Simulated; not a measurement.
# HoGa2, PBE: a self-consistent calculation at fixed positions

Program: an electronic-structure code (development build), plane waves with its own PAW datasets. The cell matches entry 1522686 of the Crystallography Open Database, at 1.033 times its volume per atom.

## Input

Lengths are in Å, energies in eV and positions fractional. Keys for the starting density, mixing and convergence are left out.

```yaml
crystal:
  lattice:
    - [4.241074, 0.0, 0.0]
    - [-2.120537, 3.672882, 0.0]
    - [0.0, 0.0, 4.08235]
  atoms:
    - { symbol: Ho, position: [0.0, 0.0, 0.0] }
    - { symbol: Ga, position: [0.3333, 0.6667, 0.5] }
    - { symbol: Ga, position: [0.6666, 0.3333, 0.5] }
kpoints:
  mp_grid: { grid: [5, 5, 5], shift: [0.0, 0.0, 0.0] }
magnetization:
  spin_polarized: false
scf:
  occupations: { method: fermi_dirac }
  lower_state_search: "off"
hamiltonian:
  pseudopotentials: { kind: paw }
  xc: pbe
basis:
  ecutwfc: 420
```

## Result

- Free energy: -18884.7540 eV per cell, -6294.9180 eV per atom (its zero depends on the PAW datasets)
- Energy extrapolated to zero smearing: -18884.3972 eV per cell
- Valence electrons: 47
- k-points at the start of the run: 27
- Spin: not polarised

Electrons near each atom are the smooth valence density's integral over a sphere (radii in Å: Ho 1.40, Ga 1.40). The spheres may overlap, only waves up to 11 Å⁻¹ are summed, and the values aren't ionic charges.

| Atom | Electrons |
|---|---|
| Ho 1 | 18.94 |
| Ga 2 | 12.31 |
| Ga 3 | 12.31 |

Long-wave Fourier components of the smooth valence density, as its integral over the cell times exp(-iG·r), in electrons:

| h k l | d, Å | Re | Im |
|---|---|---|---|
| 0 0 1 | 4.082 | -4.84 | 0.00 |
| 0 1 0 | 3.673 | 5.22 | 0.00 |
| 1 0 0 | 3.673 | 5.21 | 0.00 |
| 1 -1 0 | 3.673 | 5.21 | 0.00 |
| 0 1 1 | 2.730 | 21.3 | 0.00 |
| 0 1 -1 | 2.730 | 21.3 | 0.00 |
| 1 0 1 | 2.730 | 21.3 | 0.00 |
| 1 0 -1 | 2.730 | 21.3 | 0.00 |
| 1 -1 1 | 2.730 | 21.3 | 0.00 |
| 1 -1 -1 | 2.730 | 21.3 | 0.00 |
| 1 1 0 | 2.120 | 24.5 | 0.00 |
| 1 -2 0 | 2.120 | 24.5 | 0.00 |
| 2 -1 0 | 2.120 | 24.5 | 0.01 |
| 0 0 2 | 2.041 | 23.7 | 0.00 |

This state isn't known to be the ground state.
